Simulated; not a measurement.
# ErS2RbGe2, a composed functional: a self-consistent calculation at fixed positions

Program: an electronic-structure code (development build), plane waves with its own PAW datasets. The cell is a stack of two films. It was generated, and needn't be a real material.

## Input

Lengths are in Å, energies in eV and positions fractional. Keys for the starting density, mixing and convergence are left out.

```yaml
crystal:
  lattice:
    - [4.158071, -0.019278, 0.026736]
    - [2.062263, 3.480689, 0.027884]
    - [0.076998, 0.048274, 11.839396]
  atoms:
    - { symbol: Er, position: [0.856888, 0.998414, 0.433274] }
    - { symbol: S, position: [0.174005, 0.376913, 0.561819] }
    - { symbol: S, position: [0.540966, 0.726422, 0.303312] }
    - { symbol: Rb, position: [0.254469, 0.336731, 0.105576] }
    - { symbol: Ge, position: [0.503991, 0.088873, 0.858564] }
    - { symbol: Ge, position: [0.767452, 0.42541, 0.783778] }
kpoints:
  mp_grid: { grid: [5, 5, 2], shift: [0.0, 0.0, 0.0] }
magnetization:
  spin_polarized: false
scf:
  occupations: { method: methfessel_paxton, width: 0.0178 }
  lower_state_search: "off"
hamiltonian:
  pseudopotentials: { kind: paw }
  xc: { exchange: { b88: 0.35, slater: 0.65 }, correlation: lyp }
basis:
  ecutwfc: 420
```

## Result

- Free energy: -25268.1273 eV per cell, -4211.3546 eV per atom (its zero depends on the PAW datasets)
- Energy extrapolated to zero smearing: -25268.1270 eV per cell
- Valence electrons: 71
- k-points at the start of the run: 26
- Spin: not polarised

Electrons near each atom are the smooth valence density's integral over a sphere (radii in Å: Er 1.40, S 1.32, Rb 1.40, Ge 1.40). The spheres may overlap, only waves up to 11 Å⁻¹ are summed, and the values aren't ionic charges.

| Atom | Electrons |
|---|---|
| Er 1 | 19.93 |
| S 2 | 5.19 |
| S 3 | 5.28 |
| Rb 4 | 7.47 |
| Ge 5 | 12.93 |
| Ge 6 | 12.79 |

Long-wave Fourier components of the smooth valence density, as its integral over the cell times exp(-iG·r), in electrons:

| h k l | d, Å | Re | Im |
|---|---|---|---|
| 0 0 1 | 11.838 | -8.59 | 6.76 |
| 0 0 2 | 5.919 | 0.23 | 24.5 |
| 0 0 3 | 3.946 | -22.1 | -19.0 |
| 1 0 0 | 3.587 | -1.41 | 16.1 |
| 1 1 0 | 3.557 | -3.23 | 8.99 |
| 0 1 0 | 3.490 | 10.0 | -13.3 |
| 1 0 1 | 3.440 | -22.1 | -17.6 |
| 1 0 -1 | 3.426 | -9.36 | -3.03 |
| 1 1 1 | 3.421 | -5.58 | -12.9 |
| 1 1 -1 | 3.392 | -21.9 | -2.15 |
| 0 1 1 | 3.355 | -0.23 | -14.1 |
| 0 1 -1 | 3.340 | -20.3 | 0.49 |
| 1 0 2 | 3.077 | -9.03 | -9.23 |
| 1 1 2 | 3.070 | -3.52 | 23.6 |

This state isn't known to be the ground state.
